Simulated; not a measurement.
# Si6Cu4Zr3, PBE: a self-consistent calculation at fixed positions

Program: an electronic-structure code (development build), plane waves with its own PAW datasets. The cell is a crystal's, with a point defect. It was generated, and needn't be a real material.

## Input

Lengths are in Å, energies in eV and positions fractional. Keys for the starting density, mixing and convergence are left out.

```yaml
crystal:
  lattice:
    - [0.034124, 3.723561, -0.005608]
    - [3.800379, 0.034124, -0.018271]
    - [1.986228, 1.900014, -14.42544]
  atoms:
    - { symbol: Si, position: [0.836362, 0.822152, 0.298333] }
    - { symbol: Cu, position: [0.158176, 0.167406, 0.711667] }
    - { symbol: Zr, position: [0.989046, 0.981778, 0.00156] }
    - { symbol: Si, position: [0.761184, 0.25776, 0.498922] }
    - { symbol: Si, position: [0.250286, 0.72455, 0.509685] }
    - { symbol: Si, position: [0.458054, 0.457546, 0.088486] }
    - { symbol: Si, position: [0.5509, 0.559043, 0.918178] }
    - { symbol: Si, position: [0.559315, 0.090691, 0.823981] }
    - { symbol: Cu, position: [0.1102, 0.583465, 0.81733] }
    - { symbol: Cu, position: [0.458807, 0.871722, 0.166997] }
    - { symbol: Cu, position: [0.872044, 0.403584, 0.188095] }
    - { symbol: Zr, position: [0.355035, 0.307674, 0.354076] }
    - { symbol: Zr, position: [0.680736, 0.665574, 0.636343] }
kpoints:
  mp_grid: { grid: [5, 5, 2], shift: [0.5, 0.5, 0.0] }
magnetization:
  spin_polarized: false
scf:
  occupations: { method: fermi_dirac }
  lower_state_search: "off"
hamiltonian:
  pseudopotentials: { kind: paw }
  xc: pbe
basis:
  ecutwfc: 420
```

## Result

- Free energy: -42870.7408 eV per cell, -3297.7493 eV per atom (its zero depends on the PAW datasets)
- Energy extrapolated to zero smearing: -42870.6745 eV per cell
- Valence electrons: 136
- k-points at the start of the run: 26
- Spin: not polarised

Electrons near each atom are the smooth valence density's integral over a sphere (radii in Å: Si 1.40, Cu 1.40, Zr 1.40). The spheres may overlap, only waves up to 11 Å⁻¹ are summed, and the values aren't ionic charges.

| Atom | Electrons |
|---|---|
| Si 1 | 3.47 |
| Cu 2 | 18.80 |
| Zr 3 | 10.01 |
| Si 4 | 3.44 |
| Si 5 | 3.47 |
| Si 6 | 3.95 |
| Si 7 | 3.80 |
| Si 8 | 3.62 |
| Cu 9 | 18.93 |
| Cu 10 | 19.04 |
| Cu 11 | 18.96 |
| Zr 12 | 10.12 |
| Zr 13 | 10.13 |

Long-wave Fourier components of the smooth valence density, as its integral over the cell times exp(-iG·r), in electrons:

| h k l | d, Å | Re | Im |
|---|---|---|---|
| 0 0 1 | 14.413 | 16.1 | 0.97 |
| 0 0 2 | 7.207 | -38.6 | -19.6 |
| 0 0 3 | 4.804 | -18.5 | -8.36 |
| 0 1 1 | 3.772 | 1.43 | 6.53 |
| 0 1 0 | 3.763 | -8.51 | -2.25 |
| 1 0 1 | 3.694 | 27.6 | 22.5 |
| 1 0 0 | 3.691 | 12.3 | -12.4 |
| 0 0 4 | 3.603 | -4.93 | 21.3 |
| 0 1 2 | 3.545 | 13.7 | -2.81 |
| 0 1 -1 | 3.522 | 2.73 | 11.3 |
| 1 0 2 | 3.475 | 6.84 | 20.2 |
| 1 0 -1 | 3.468 | -12.6 | -20.3 |
| 0 1 3 | 3.187 | 8.11 | -24.6 |
| 0 1 -2 | 3.159 | 8.11 | 19.4 |

This state isn't known to be the ground state.
